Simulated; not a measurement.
# Tl6I2O2Cl, PBE: a self-consistent calculation at fixed positions

Program: an electronic-structure code (development build), plane waves with its own PAW datasets. The cell is a crystal's, with a point defect. It was generated, and needn't be a real material.

## Input

Lengths are in Å, energies in eV and positions fractional. Keys for the starting density, mixing and convergence are left out.

```yaml
crystal:
  lattice:
    - [3.490921, 6.273121, 0.105675]
    - [-3.716833, 6.403551, 0.011824]
    - [0.083519, 0.06037, 6.448459]
  atoms:
    - { symbol: Tl, position: [0.159704, 0.167722, 0.229778] }
    - { symbol: Tl, position: [0.837057, 0.295461, 0.737181] }
    - { symbol: Tl, position: [0.69068, 0.160991, 0.257077] }
    - { symbol: Tl, position: [0.835941, 0.844893, 0.760182] }
    - { symbol: Tl, position: [0.162904, 0.675631, 0.24713] }
    - { symbol: Tl, position: [0.318244, 0.82216, 0.74104] }
    - { symbol: I, position: [0.654822, 0.668814, 0.242091] }
    - { symbol: I, position: [0.333527, 0.321515, 0.734674] }
    - { symbol: O, position: [0.994758, 0.01169, 0.018588] }
    - { symbol: O, position: [0.985426, 0.013422, 0.499595] }
    - { symbol: Cl, position: [0.593139, 0.95597, 0.497828] }
kpoints:
  mp_grid: { grid: [3, 3, 3], shift: [0.0, 0.5, 0.0] }
magnetization:
  spin_polarized: false
scf:
  occupations: { method: fermi_dirac }
  lower_state_search: "off"
hamiltonian:
  pseudopotentials: { kind: paw }
  xc: pbe
basis:
  ecutwfc: 420
```

## Result

- Free energy: -85902.5969 eV per cell, -7809.3270 eV per atom (its zero depends on the PAW datasets)
- Energy extrapolated to zero smearing: -85902.5334 eV per cell
- Valence electrons: 131
- k-points at the start of the run: 14
- Spin: not polarised

Electrons near each atom are the smooth valence density's integral over a sphere (radii in Å: Tl 1.40, I 1.40, O 0.95, Cl 1.28). The spheres may overlap, only waves up to 11 Å⁻¹ are summed, and the values aren't ionic charges.

| Atom | Electrons |
|---|---|
| Tl 1 | 11.19 |
| Tl 2 | 11.22 |
| Tl 3 | 11.31 |
| Tl 4 | 11.37 |
| Tl 5 | 11.16 |
| Tl 6 | 11.18 |
| I 7 | 15.10 |
| I 8 | 15.08 |
| O 9 | 5.51 |
| O 10 | 5.52 |
| Cl 11 | 6.51 |

Long-wave Fourier components of the smooth valence density, as its integral over the cell times exp(-iG·r), in electrons:

| h k l | d, Å | Re | Im |
|---|---|---|---|
| 0 0 1 | 6.446 | -6.34 | -0.77 |
| 0 1 0 | 6.361 | 17.5 | -0.41 |
| 1 1 0 | 6.334 | 7.71 | 2.46 |
| 1 0 0 | 6.166 | 4.98 | 3.80 |
| 1 1 1 | 4.562 | -6.10 | -3.10 |
| 0 1 -1 | 4.559 | -12.3 | -0.75 |
| 1 0 1 | 4.529 | 13.0 | -3.01 |
| 0 1 1 | 4.497 | 3.96 | 2.01 |
| 1 1 -1 | 4.475 | 12.9 | -3.16 |
| 1 0 -1 | 4.386 | -1.85 | -2.22 |
| 1 2 0 | 3.702 | 13.3 | 0.96 |
| 1 -1 0 | 3.601 | 14.4 | 8.29 |
| 2 1 0 | 3.587 | 19.9 | 1.31 |
| 0 0 2 | 3.223 | -52.2 | -6.55 |

This state isn't known to be the ground state.
